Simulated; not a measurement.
# Ag2Ge2Ca, PBE: a self-consistent calculation at fixed positions

Program: an electronic-structure code (development build), plane waves with its own PAW datasets. The cell is a slab in vacuum. It was generated, and needn't be a real material.

## Input

Lengths are in Å, energies in eV and positions fractional. Keys for the starting density, mixing and convergence are left out.

```yaml
crystal:
  lattice:
    - [6.430132, 0.0, 0.0]
    - [1.563088, -4.083888, 0.0]
    - [0.0, 0.0, 14.684497]
  atoms:
    - { symbol: Ag, position: [0.694139, 0.194875, 0.198197] }
    - { symbol: Ag, position: [0.518192, 0.77846, 0.040811] }
    - { symbol: Ge, position: [0.232585, 0.49537, 0.090319] }
    - { symbol: Ge, position: [0.94627, 0.495589, 0.142492] }
    - { symbol: Ca, position: [0.24407, 0.884379, 0.249204] }
kpoints:
  mp_grid: { grid: [3, 5, 1], shift: [0.0, 0.0, 0.0] }
magnetization:
  spin_polarized: false
scf:
  occupations: { method: fermi_dirac }
  lower_state_search: "off"
hamiltonian:
  pseudopotentials: { kind: paw }
  xc: pbe
basis:
  ecutwfc: 420
```

## Result

- Free energy: -25584.6833 eV per cell, -5116.9367 eV per atom (its zero depends on the PAW datasets)
- Energy extrapolated to zero smearing: -25584.6429 eV per cell
- Valence electrons: 76
- k-points at the start of the run: 8
- Spin: not polarised

Electrons near each atom are the smooth valence density's integral over a sphere (radii in Å: Ag 1.40, Ge 1.40, Ca 1.40). The spheres may overlap, only waves up to 11 Å⁻¹ are summed, and the values aren't ionic charges.

| Atom | Electrons |
|---|---|
| Ag 1 | 17.96 |
| Ag 2 | 17.89 |
| Ge 3 | 13.23 |
| Ge 4 | 13.28 |
| Ca 5 | 8.34 |

Long-wave Fourier components of the smooth valence density, as its integral over the cell times exp(-iG·r), in electrons:

| h k l | d, Å | Re | Im |
|---|---|---|---|
| 0 0 1 | 14.684 | 44.3 | -50.1 |
| 0 0 2 | 7.342 | -4.81 | -44.0 |
| 1 0 0 | 6.005 | -9.20 | 1.57 |
| 1 0 1 | 5.558 | -5.23 | -1.56 |
| 1 0 -1 | 5.558 | -13.5 | -0.74 |
| 0 0 3 | 4.895 | -14.4 | -11.6 |
| 1 0 2 | 4.649 | -8.68 | -9.74 |
| 1 0 -2 | 4.649 | -14.3 | -7.72 |
| 1 1 0 | 4.133 | -0.07 | -2.52 |
| 0 1 0 | 4.084 | -9.54 | 4.44 |
| 1 1 1 | 3.979 | -4.76 | -9.45 |
| 1 1 -1 | 3.979 | -11.6 | 1.45 |
| 0 1 1 | 3.935 | -17.5 | 13.3 |
| 0 1 -1 | 3.935 | -6.49 | 5.04 |

This state isn't known to be the ground state.
